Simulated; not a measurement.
# Mo2As4, PBE: a self-consistent calculation at fixed positions

Program: an electronic-structure code (development build), plane waves with its own PAW datasets. The cell matches entry 1528382 of the Crystallography Open Database, at 1.011 times its volume per atom.

## Input

Lengths are in Å, energies in eV and positions fractional. Keys for the starting density, mixing and convergence are left out.

```yaml
crystal:
  lattice:
    - [0.0, 3.312536, 0.0]
    - [4.550722, -1.656268, 0.0]
    - [-0.753421, 1.656268, -6.752886]
  atoms:
    - { symbol: Mo, position: [0.8452, 0.3922, 0.7018] }
    - { symbol: Mo, position: [0.1548, 0.6078, 0.2982] }
    - { symbol: As, position: [0.1665, 0.2568, 0.9688] }
    - { symbol: As, position: [0.8785, 0.7432, 0.0312] }
    - { symbol: As, position: [0.5933, 0.8021, 0.6067] }
    - { symbol: As, position: [0.3979, 0.1979, 0.3933] }
kpoints:
  mp_grid: { grid: [6, 4, 3], shift: [0.0, 0.0, 0.0] }
magnetization:
  spin_polarized: false
scf:
  occupations: { method: fermi_dirac, width: 0.0567 }
  lower_state_search: "off"
hamiltonian:
  pseudopotentials: { kind: paw }
  xc: pbe
basis:
  ecutwfc: 420
```

## Result

- Free energy: -29338.0445 eV per cell, -4889.6741 eV per atom (its zero depends on the PAW datasets)
- Energy extrapolated to zero smearing: -29338.0338 eV per cell
- Valence electrons: 88
- k-points at the start of the run: 38
- Spin: not polarised

Electrons near each atom are the smooth valence density's integral over a sphere (radii in Å: Mo 1.40, As 1.40). The spheres may overlap, only waves up to 11 Å⁻¹ are summed, and the values aren't ionic charges.

| Atom | Electrons |
|---|---|
| Mo 1 | 12.82 |
| Mo 2 | 12.82 |
| As 3 | 14.31 |
| As 4 | 14.31 |
| As 5 | 14.21 |
| As 6 | 14.21 |

Long-wave Fourier components of the smooth valence density, as the integral over the cell of the density times exp(-iG·r), in electrons:

| h k l | d, Å | Re | Im |
|---|---|---|---|
| 0 0 1 | 6.753 | -1.95 | 0.00 |
| 0 1 0 | 4.523 | -9.63 | 0.00 |
| 0 1 -1 | 3.967 | -4.83 | 0.00 |
| 0 1 1 | 3.579 | -0.26 | 0.00 |
| 0 0 2 | 3.376 | 10.5 | 0.00 |
| 1 0 0 | 3.057 | 4.72 | -2.22 |
| 1 -1 1 | 3.057 | 4.72 | -2.22 |
| 1 0 1 | 3.006 | 5.94 | -1.99 |
| 1 -1 0 | 3.006 | 5.94 | -1.99 |
| 0 1 -2 | 2.862 | -10.1 | 0.00 |
| 1 0 -1 | 2.606 | 34.4 | -0.65 |
| 1 -1 2 | 2.606 | 34.4 | -0.65 |
| 0 1 2 | 2.572 | 27.7 | 0.00 |
| 1 0 2 | 2.515 | 21.8 | -1.99 |

This state isn't known to be the ground state.
